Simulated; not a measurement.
# SeSc, r2SCAN: a self-consistent calculation at fixed positions

Program: an electronic-structure code (development build), plane waves with its own PAW datasets. The cell is a known structure type with other elements put in, at an estimated volume. It was generated, and needn't be a real material.

## Input

Lengths are in Å, energies in eV and positions fractional. Keys for the starting density, mixing and convergence are left out.

```yaml
crystal:
  lattice:
    - [0.0, 2.80014, 2.80014]
    - [2.80014, 0.0, 2.80014]
    - [2.80014, 2.80014, 0.0]
  atoms:
    - { symbol: Se, position: [0.5, 0.5, 0.5] }
    - { symbol: Sc, position: [0.0, 0.0, 0.0] }
kpoints:
  mp_grid: { grid: [6, 6, 6], shift: [0.0, 0.0, 0.0] }
magnetization:
  spin_polarized: false
scf:
  occupations: { method: gaussian, width: 0.1392 }
  lower_state_search: "off"
hamiltonian:
  pseudopotentials: { kind: paw }
  xc: r2scan
basis:
  ecutwfc: 500
```

## Result

- Free energy: -7622.2956 eV per cell, -3811.1478 eV per atom (its zero depends on the PAW datasets)
- Energy extrapolated to zero smearing: -7622.2898 eV per cell
- Valence electrons: 27
- k-points at the start of the run: 16
- Spin: not polarised

Electrons near each atom are the smooth valence density's integral over a sphere (radii in Å: Se 1.40, Sc 1.40). The spheres may overlap, only waves up to 11 Å⁻¹ are summed, and the values aren't ionic charges.

| Atom | Electrons |
|---|---|
| Se 1 | 15.21 |
| Sc 2 | 9.46 |

Long-wave Fourier components of the smooth valence density, as its integral over the cell times exp(-iG·r), in electrons:

| h k l | d, Å | Re | Im |
|---|---|---|---|
| 0 0 1 | 3.233 | -4.78 | 0.00 |
| 0 1 0 | 3.233 | -4.78 | 0.00 |
| 1 0 0 | 3.233 | -4.78 | 0.00 |
| 1 1 1 | 3.233 | -4.78 | 0.00 |
| 0 1 1 | 2.800 | 16.3 | 0.00 |
| 1 0 1 | 2.800 | 16.3 | 0.00 |
| 1 1 0 | 2.800 | 16.3 | 0.00 |
| 0 1 -1 | 1.980 | 11.7 | 0.00 |
| 1 0 -1 | 1.980 | 11.7 | 0.00 |
| 1 1 2 | 1.980 | 11.7 | 0.00 |
| 1 2 1 | 1.980 | 11.7 | 0.00 |
| 1 -1 0 | 1.980 | 11.7 | 0.00 |
| 2 1 1 | 1.980 | 11.7 | 0.00 |
| 0 1 2 | 1.688 | -3.30 | 0.00 |

This state isn't known to be the ground state.
